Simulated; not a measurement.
# N4Sn4Ca2, PBE: a self-consistent calculation at fixed positions

Program: an electronic-structure code (development build), plane waves with its own PAW datasets. The cell is a known structure type with other elements put in, at an estimated volume. It was generated, and needn't be a real material.

## Input

Lengths are in Å, energies in eV and positions fractional. Keys for the starting density, mixing and convergence are left out.

```yaml
crystal:
  lattice:
    - [-3.224111, 3.224111, 3.988298]
    - [3.224111, -3.224111, 3.988298]
    - [3.224111, 3.224111, -3.988298]
  atoms:
    - { symbol: "N", position: [0.3312, 0.8312, 0.1624] }
    - { symbol: "N", position: [0.8312, 0.6688, 0.5] }
    - { symbol: "N", position: [0.6688, 0.1688, 0.8376] }
    - { symbol: "N", position: [0.1688, 0.3312, 0.5] }
    - { symbol: Sn, position: [0.8794, 0.3794, 0.2588] }
    - { symbol: Sn, position: [0.3794, 0.1206, 0.5] }
    - { symbol: Sn, position: [0.1206, 0.6206, 0.7412] }
    - { symbol: Sn, position: [0.6206, 0.8794, 0.5] }
    - { symbol: Ca, position: [0.25, 0.25, 0.0] }
    - { symbol: Ca, position: [0.75, 0.75, 0.0] }
kpoints:
  mp_grid: { grid: [4, 4, 4], shift: [0.0, 0.0, 0.0] }
magnetization:
  spin_polarized: false
scf:
  occupations: { method: methfessel_paxton, width: 0.1641 }
  lower_state_search: "off"
hamiltonian:
  pseudopotentials: { kind: paw }
  xc: pbe
basis:
  ecutwfc: 420
```

## Result

- Free energy: -29245.4719 eV per cell, -2924.5472 eV per atom (its zero depends on the PAW datasets)
- Energy extrapolated to zero smearing: -29245.4751 eV per cell
- Valence electrons: 96
- k-points at the start of the run: 13
- Spin: not polarised

Electrons near each atom are the smooth valence density's integral over a sphere (radii in Å: N 1.02, Sn 1.40, Ca 1.40). The spheres may overlap, only waves up to 11 Å⁻¹ are summed, and the values aren't ionic charges.

| Atom | Electrons |
|---|---|
| N 1 | 5.22 |
| N 2 | 5.22 |
| N 3 | 5.22 |
| N 4 | 5.22 |
| Sn 5 | 13.59 |
| Sn 6 | 13.59 |
| Sn 7 | 13.59 |
| Sn 8 | 13.59 |
| Ca 9 | 8.51 |
| Ca 10 | 8.51 |

Long-wave Fourier components of the smooth valence density, as its integral over the cell times exp(-iG·r), in electrons:

| h k l | d, Å | Re | Im |
|---|---|---|---|
| 1 -1 0 | 4.560 | -12.1 | 0.00 |
| 0 0 1 | 4.560 | -12.1 | 0.00 |
| 1 1 -1 | 3.988 | 42.0 | 0.00 |
| 1 -1 -1 | 3.224 | 6.09 | 0.00 |
| 1 -1 1 | 3.224 | 6.09 | 0.00 |
| 0 2 -1 | 3.002 | -31.6 | 0.00 |
| 1 1 0 | 3.002 | -31.6 | 0.00 |
| 1 1 -2 | 3.002 | -31.6 | 0.00 |
| 2 0 -1 | 3.002 | -31.6 | 0.00 |
| 0 1 1 | 2.712 | -10.9 | 0.00 |
| 1 0 1 | 2.712 | 10.9 | 0.00 |
| 1 0 -2 | 2.712 | -10.9 | 0.00 |
| 1 -2 0 | 2.712 | 10.9 | 0.00 |
| 1 -2 1 | 2.712 | -10.9 | 0.00 |

This state isn't known to be the ground state.
